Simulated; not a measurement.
# Hg6Se8P2, PBE: a self-consistent calculation at fixed positions

Program: an electronic-structure code (development build), plane waves with its own PAW datasets. The cell is a known structure type with other elements put in, then strained and with its atoms displaced. It was generated, and needn't be a real material.

## Input

Lengths are in Å, energies in eV and positions fractional. Keys for the starting density, mixing and convergence are left out.

```yaml
crystal:
  lattice:
    - [8.061701, 0.000157, -0.000106]
    - [0.000141, 7.229925, 0.000558]
    - [-9.0e-05, 0.000529, 6.858185]
  atoms:
    - { symbol: Hg, position: [0.998515, 0.651127, 0.121145] }
    - { symbol: Hg, position: [0.496406, 0.353055, 0.614654] }
    - { symbol: Se, position: [0.006066, 0.305886, 0.275338] }
    - { symbol: Se, position: [0.497269, 0.692827, 0.782047] }
    - { symbol: Se, position: [0.998472, 0.583135, 0.729463] }
    - { symbol: Se, position: [0.508857, 0.422704, 0.218989] }
    - { symbol: Se, position: [0.713677, 0.836557, 0.18866] }
    - { symbol: Se, position: [0.787525, 0.159734, 0.697035] }
    - { symbol: Se, position: [0.274405, 0.842714, 0.189793] }
    - { symbol: Se, position: [0.210307, 0.153884, 0.707407] }
    - { symbol: Hg, position: [0.72619, 0.195008, 0.068674] }
    - { symbol: Hg, position: [0.779348, 0.799696, 0.569288] }
    - { symbol: Hg, position: [0.282939, 0.20816, 0.071921] }
    - { symbol: Hg, position: [0.228113, 0.792467, 0.567252] }
    - { symbol: P, position: [0.998095, 0.311384, 0.595131] }
    - { symbol: P, position: [0.492304, 0.692093, 0.086543] }
kpoints:
  mp_grid: { grid: [3, 3, 3], shift: [0.0, 0.5, 0.5] }
magnetization:
  spin_polarized: false
scf:
  occupations: { method: fermi_dirac }
  lower_state_search: "off"
hamiltonian:
  pseudopotentials: { kind: paw }
  xc: pbe
basis:
  ecutwfc: 420
```

## Result

- Free energy: -128140.5746 eV per cell, -8008.7859 eV per atom (its zero depends on the PAW datasets)
- Energy extrapolated to zero smearing: -128140.4544 eV per cell
- Valence electrons: 258
- k-points at the start of the run: 14
- Spin: not polarised

Electrons near each atom are the smooth valence density's integral over a sphere (radii in Å: Hg 1.40, Se 1.40, P 1.39). The spheres may overlap, only waves up to 11 Å⁻¹ are summed, and the values aren't ionic charges.

| Atom | Electrons |
|---|---|
| Hg 1 | 18.64 |
| Hg 2 | 18.60 |
| Se 3 | 15.15 |
| Se 4 | 15.26 |
| Se 5 | 15.23 |
| Se 6 | 15.24 |
| Se 7 | 15.16 |
| Se 8 | 15.21 |
| Se 9 | 15.16 |
| Se 10 | 15.15 |
| Hg 11 | 18.65 |
| Hg 12 | 18.64 |
| Hg 13 | 18.66 |
| Hg 14 | 18.64 |
| P 15 | 5.32 |
| P 16 | 5.46 |

Long-wave Fourier components of the smooth valence density, as its integral over the cell times exp(-iG·r), in electrons:

| h k l | d, Å | Re | Im |
|---|---|---|---|
| 1 0 0 | 8.062 | 0.91 | -0.36 |
| 0 1 0 | 7.230 | -7.37 | 1.27 |
| 0 0 1 | 6.858 | 3.22 | 0.08 |
| 1 1 0 | 5.383 | 1.40 | 9.83 |
| 1 -1 0 | 5.382 | 1.28 | -8.30 |
| 1 0 -1 | 5.224 | -4.79 | 3.02 |
| 1 0 1 | 5.224 | -4.34 | -2.88 |
| 0 1 1 | 4.976 | 0.46 | -14.1 |
| 0 1 -1 | 4.975 | 1.28 | -15.3 |
| 1 1 1 | 4.234 | -11.2 | 5.25 |
| 1 -1 -1 | 4.234 | -8.55 | -4.37 |
| 1 1 -1 | 4.234 | -13.1 | -5.65 |
| 1 -1 1 | 4.234 | -12.3 | 4.19 |
| 2 0 0 | 4.031 | -16.7 | 0.52 |

This state isn't known to be the ground state.
